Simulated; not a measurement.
# Ba2Br2F2, PBE: a self-consistent calculation at fixed positions

Program: an electronic-structure code (development build), plane waves with its own PAW datasets. The cell is a slab in vacuum. It was generated, and needn't be a real material.

## Input

Lengths are in Å, energies in eV and positions fractional. Keys for the starting density, mixing and convergence are left out.

```yaml
crystal:
  lattice:
    - [4.553429, 0.0, 0.0]
    - [0.012694, -7.405866, 0.0]
    - [0.0, 0.0, 12.064674]
  atoms:
    - { symbol: Ba, position: [0.251542, 0.211943, 0.266122] }
    - { symbol: Ba, position: [0.734065, 0.795745, 0.099497] }
    - { symbol: Br, position: [0.242169, 0.636476, 0.277802] }
    - { symbol: Br, position: [0.745181, 0.385013, 0.103893] }
    - { symbol: F, position: [0.722478, 0.006776, 0.307056] }
    - { symbol: F, position: [0.195549, 0.998305, 0.097618] }
kpoints:
  mp_grid: { grid: [4, 3, 1], shift: [0.5, 0.0, 0.0] }
magnetization:
  spin_polarized: false
scf:
  occupations: { method: fermi_dirac }
  lower_state_search: "off"
hamiltonian:
  pseudopotentials: { kind: paw }
  xc: pbe
basis:
  ecutwfc: 420
```

## Result

- Free energy: -19093.2795 eV per cell, -3182.2132 eV per atom (its zero depends on the PAW datasets)
- Energy extrapolated to zero smearing: -19093.2795 eV per cell
- Valence electrons: 48
- k-points at the start of the run: 6
- Spin: not polarised

Electrons near each atom are the smooth valence density's integral over a sphere (radii in Å: Ba 1.40, Br 1.40, F 0.96). The spheres may overlap, only waves up to 11 Å⁻¹ are summed, and the values aren't ionic charges.

| Atom | Electrons |
|---|---|
| Ba 1 | 7.33 |
| Ba 2 | 7.32 |
| Br 3 | 6.10 |
| Br 4 | 6.13 |
| F 5 | 6.64 |
| F 6 | 6.68 |

Long-wave Fourier components of the smooth valence density, as the integral over the cell of the density times exp(-iG·r), in electrons:

| h k l | d, Å | Re | Im |
|---|---|---|---|
| 0 0 1 | 12.065 | 13.8 | -35.8 |
| 0 1 0 | 7.406 | 9.13 | 0.26 |
| 0 1 1 | 6.312 | 0.73 | -4.34 |
| 0 1 -1 | 6.312 | 2.83 | 9.15 |
| 0 0 2 | 6.032 | -11.6 | -11.0 |
| 0 1 2 | 4.677 | 0.97 | 2.70 |
| 0 1 -2 | 4.677 | -3.86 | 3.95 |
| 1 0 0 | 4.553 | 0.51 | 0.27 |
| 1 0 1 | 4.260 | -0.01 | 2.33 |
| 1 0 -1 | 4.260 | 3.13 | 2.24 |
| 0 0 3 | 4.022 | 4.41 | -3.34 |
| 1 1 0 | 3.882 | -2.49 | -0.03 |
| 1 -1 0 | 3.876 | 4.15 | 0.23 |
| 0 2 0 | 3.703 | 4.11 | 0.00 |

This state isn't known to be the ground state.
